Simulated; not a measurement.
# F6KLa2Mo, r2SCAN +U: a self-consistent calculation at fixed positions

Program: an electronic-structure code (development build), plane waves with its own PAW datasets. The cell is a known structure type with other elements put in, then strained and with its atoms displaced. It was generated, and needn't be a real material.

## Input

Lengths are in Å, energies in eV and positions fractional. Keys for the starting density, mixing and convergence are left out.

```yaml
crystal:
  lattice:
    - [0.082704, 4.480197, 4.607247]
    - [4.737667, 0.017465, 4.672486]
    - [4.613827, 4.421596, 0.141304]
  atoms:
    - { symbol: F, position: [0.818036, 0.222714, 0.209256] }
    - { symbol: F, position: [0.244765, 0.733255, 0.229059] }
    - { symbol: F, position: [0.223761, 0.779469, 0.775317] }
    - { symbol: F, position: [0.74306, 0.221381, 0.782912] }
    - { symbol: F, position: [0.243658, 0.219808, 0.781298] }
    - { symbol: F, position: [0.78902, 0.791998, 0.235588] }
    - { symbol: K, position: [0.461606, 0.490814, 0.506834] }
    - { symbol: La, position: [0.268138, 0.212418, 0.283274] }
    - { symbol: La, position: [0.808434, 0.734855, 0.756987] }
    - { symbol: Mo, position: [0.004807, 0.041331, 0.954436] }
kpoints:
  mp_grid: { grid: [4, 4, 4], shift: [0.5, 0.5, 0.5] }
magnetization:
  spin_polarized: true
scf:
  occupations: { method: gaussian, width: 0.0127 }
hamiltonian:
  pseudopotentials: { kind: paw }
  xc: r2scan
  hubbard:
    projectors: all-electron-ortho-atomic
    sites: [{ species: Mo, l: d, u_eff: 0.9 }]
    double_counting: amf
basis:
  ecutwfc: 500
```

## Result

- Free energy: -23903.0287 eV per cell, -2390.3029 eV per atom (its zero depends on the PAW datasets)
- Energy extrapolated to zero smearing: -23903.0286 eV per cell
- Valence electrons: 87
- k-points at the start of the run: 32
- Spin: collinear
- Total spin moment of the cell: about -0.9 μB

Electrons near each atom are the smooth valence density's integral over a sphere (radii in Å: F 0.96, K 1.40, La 1.40, Mo 1.40). The spheres may overlap, only waves up to 11 Å⁻¹ are summed, and the values aren't ionic charges. The spin moments are the program's own, from other spheres that don't overlap.

| Atom | Electrons | Spin moment, μB |
|---|---|---|
| F 1 | 6.74 | 0.01 |
| F 2 | 6.72 | -0.01 |
| F 3 | 6.74 | 0.00 |
| F 4 | 6.77 | 0.03 |
| F 5 | 6.80 | 0.03 |
| F 6 | 6.71 | 0.00 |
| K 7 | 8.05 | -0.01 |
| La 8 | 8.15 | -0.61 |
| La 9 | 8.15 | -0.62 |
| Mo 10 | 12.94 | 1.18 |

Eigenvalues of the Hubbard occupation matrices (spin up; spin down):

- Mo 10 4d: 0.20 0.21 0.93 0.96 0.97; 0.11 0.13 0.20 0.21 0.55

Long-wave Fourier components of the smooth valence density, as its integral over the cell times exp(-iG·r), in electrons:

| h k l | d, Å | Re | Im |
|---|---|---|---|
| 1 1 1 | 5.340 | 8.27 | -1.90 |
| 0 1 0 | 5.311 | 10.5 | -3.19 |
| 1 0 0 | 5.218 | 11.7 | -3.23 |
| 0 0 1 | 5.127 | 8.88 | 3.56 |
| 0 1 1 | 4.631 | 17.2 | -0.42 |
| 1 1 0 | 4.565 | 16.7 | 2.11 |
| 1 0 1 | 4.441 | 16.9 | 5.64 |
| 1 2 1 | 3.327 | 12.5 | 5.86 |
| 1 -1 0 | 3.221 | 11.5 | 1.08 |
| 2 1 1 | 3.211 | 10.5 | -2.78 |
| 1 1 2 | 3.190 | 10.5 | -2.87 |
| 1 0 -1 | 3.180 | 11.8 | 1.13 |
| 0 1 -1 | 3.156 | 9.91 | -3.91 |
| 0 2 1 | 2.816 | -1.63 | -2.85 |

This state isn't known to be the ground state.
